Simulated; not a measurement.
# Ga2Se4Cd, a composed functional: a self-consistent calculation at fixed positions

Program: an electronic-structure code (development build), plane waves with its own PAW datasets. The cell is strained, with displaced atoms. It was generated, and needn't be a real material.

## Input

Lengths are in Å, energies in eV and positions fractional. Keys for the starting density, mixing and convergence are left out.

```yaml
crystal:
  lattice:
    - [-0.064764, 5.447575, -0.014821]
    - [5.487665, -0.064764, -0.013945]
    - [2.72494, 2.705741, -5.168674]
  atoms:
    - { symbol: Ga, position: [0.735357, 0.256001, 0.494465] }
    - { symbol: Se, position: [0.345044, 0.398344, 0.719984] }
    - { symbol: Se, position: [0.574827, 0.063499, 0.311979] }
    - { symbol: Se, position: [0.948591, 0.856142, 0.666895] }
    - { symbol: Se, position: [0.099654, 0.61948, 0.341879] }
    - { symbol: Ga, position: [0.496618, 0.506473, 0.019657] }
    - { symbol: Cd, position: [0.007251, 0.989145, 0.996966] }
kpoints:
  mp_grid: { grid: [4, 4, 4], shift: [0.0, 0.5, 0.5] }
magnetization:
  spin_polarized: false
scf:
  occupations: { method: fermi_dirac, width: 0.0133 }
  lower_state_search: "off"
hamiltonian:
  pseudopotentials: { kind: paw }
  xc: { exchange: r2scan, correlation: pbe }
basis:
  ecutwfc: 500
```

## Result

- Free energy: -37760.7328 eV per cell, -5394.3904 eV per atom (its zero depends on the PAW datasets)
- Energy extrapolated to zero smearing: -37760.7328 eV per cell
- Valence electrons: 110
- k-points at the start of the run: 32
- Spin: not polarised

Electrons near each atom are the smooth valence density's integral over a sphere (radii in Å: Ga 1.40, Se 1.40, Cd 1.40). The spheres may overlap, only waves up to 11 Å⁻¹ are summed, and the values aren't ionic charges.

| Atom | Electrons |
|---|---|
| Ga 1 | 12.30 |
| Se 2 | 15.30 |
| Se 3 | 15.23 |
| Se 4 | 15.10 |
| Se 5 | 15.20 |
| Ga 6 | 11.84 |
| Cd 7 | 19.01 |

Long-wave Fourier components of the smooth valence density, as its integral over the cell times exp(-iG·r), in electrons:

| h k l | d, Å | Re | Im |
|---|---|---|---|
| 0 0 1 | 5.154 | -5.24 | -0.19 |
| 0 1 1 | 4.854 | 6.10 | 0.66 |
| 0 1 0 | 4.833 | 5.52 | -2.82 |
| 1 0 1 | 4.827 | 7.27 | -2.60 |
| 1 0 0 | 4.804 | 8.97 | 1.16 |
| 1 -1 0 | 3.912 | 12.9 | -5.86 |
| 1 1 1 | 3.820 | 14.3 | -7.56 |
| 1 -1 1 | 3.116 | 36.9 | 40.6 |
| 1 -1 -1 | 3.116 | 34.2 | -34.7 |
| 1 1 2 | 3.080 | 33.3 | -36.7 |
| 1 1 0 | 3.058 | 25.9 | 41.4 |
| 0 1 2 | 2.919 | 6.87 | -6.06 |
| 1 0 2 | 2.913 | 8.83 | 10.9 |
| 0 1 -1 | 2.905 | 2.62 | 8.62 |

This state isn't known to be the ground state.
